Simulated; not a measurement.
# VCl2, a composed functional: a self-consistent calculation at fixed positions

Program: an electronic-structure code (development build), plane waves with its own PAW datasets. The cell matches entry 1528165 of the Crystallography Open Database, at 1.002 times its volume per atom.

## Input

Lengths are in Å, energies in eV and positions fractional. Keys for the starting density, mixing and convergence are left out.

```yaml
crystal:
  lattice:
    - [1.800913, 3.119271, 0.0]
    - [-1.800913, 3.119271, 0.0]
    - [0.0, 0.0, 5.832957]
  atoms:
    - { symbol: V, position: [0.0, 0.0, 0.0], spin: 2.0 }
    - { symbol: Cl, position: [0.3333, 0.3334, 0.25] }
    - { symbol: Cl, position: [0.6667, 0.6666, 0.75] }
kpoints:
  mp_grid: { grid: [4, 4, 2], shift: [0, 0, 0] }
magnetization:
  spin_polarized: true
scf:
  occupations: { method: fermi_dirac }
hamiltonian:
  pseudopotentials: { kind: paw }
  xc: { preset: r2scan0, exx: 0.233 }
basis:
  ecutwfc: 500
```

## Result

The hybrid ran on the mesh above. Its free energy and density were then corrected to a 6×6×3 mesh, by adding the change that an r2SCAN run showed between the two meshes.

- Free energy: -5088.1600 eV per cell, -1696.0533 eV per atom (its zero depends on the PAW datasets)
- Valence electrons: 27
- k-points at the start of the run: 14
- Spin: collinear
- Total spin moment of the cell: about 3.0 μB

Electrons near each atom are the smooth valence density's integral over a sphere (radii in Å: V 1.40, Cl 1.28). The spheres may overlap, only waves up to 11 Å⁻¹ are summed, and the values aren't ionic charges. The spin moments are the program's own, from other spheres that don't overlap.

| Atom | Electrons | Spin moment, μB |
|---|---|---|
| V 1 | 11.84 | 2.57 |
| Cl 2 | 6.29 | 0.01 |
| Cl 3 | 6.29 | 0.01 |

Long-wave Fourier components of the smooth valence density, as its integral over the cell times exp(-iG·r), in electrons:

| h k l | d, Å | Re | Im |
|---|---|---|---|
| 0 0 1 | 5.833 | 11.2 | 0.00 |
| 0 1 0 | 3.119 | 4.84 | 0.00 |
| 1 0 0 | 3.119 | 4.85 | 0.00 |
| 1 1 0 | 3.119 | 4.85 | 0.00 |
| 0 0 2 | 2.917 | 1.49 | 0.00 |
| 0 1 1 | 2.751 | 2.50 | 0.00 |
| 0 1 -1 | 2.751 | 13.1 | 0.00 |
| 1 0 1 | 2.751 | 2.50 | 0.00 |
| 1 0 -1 | 2.751 | 13.1 | 0.00 |
| 1 1 1 | 2.751 | 13.1 | 0.00 |
| 1 1 -1 | 2.751 | 2.50 | 0.00 |
| 0 1 2 | 2.130 | 7.88 | 0.00 |
| 0 1 -2 | 2.130 | 8.06 | 0.00 |
| 1 0 2 | 2.130 | 7.87 | 0.00 |

This state isn't known to be the ground state.
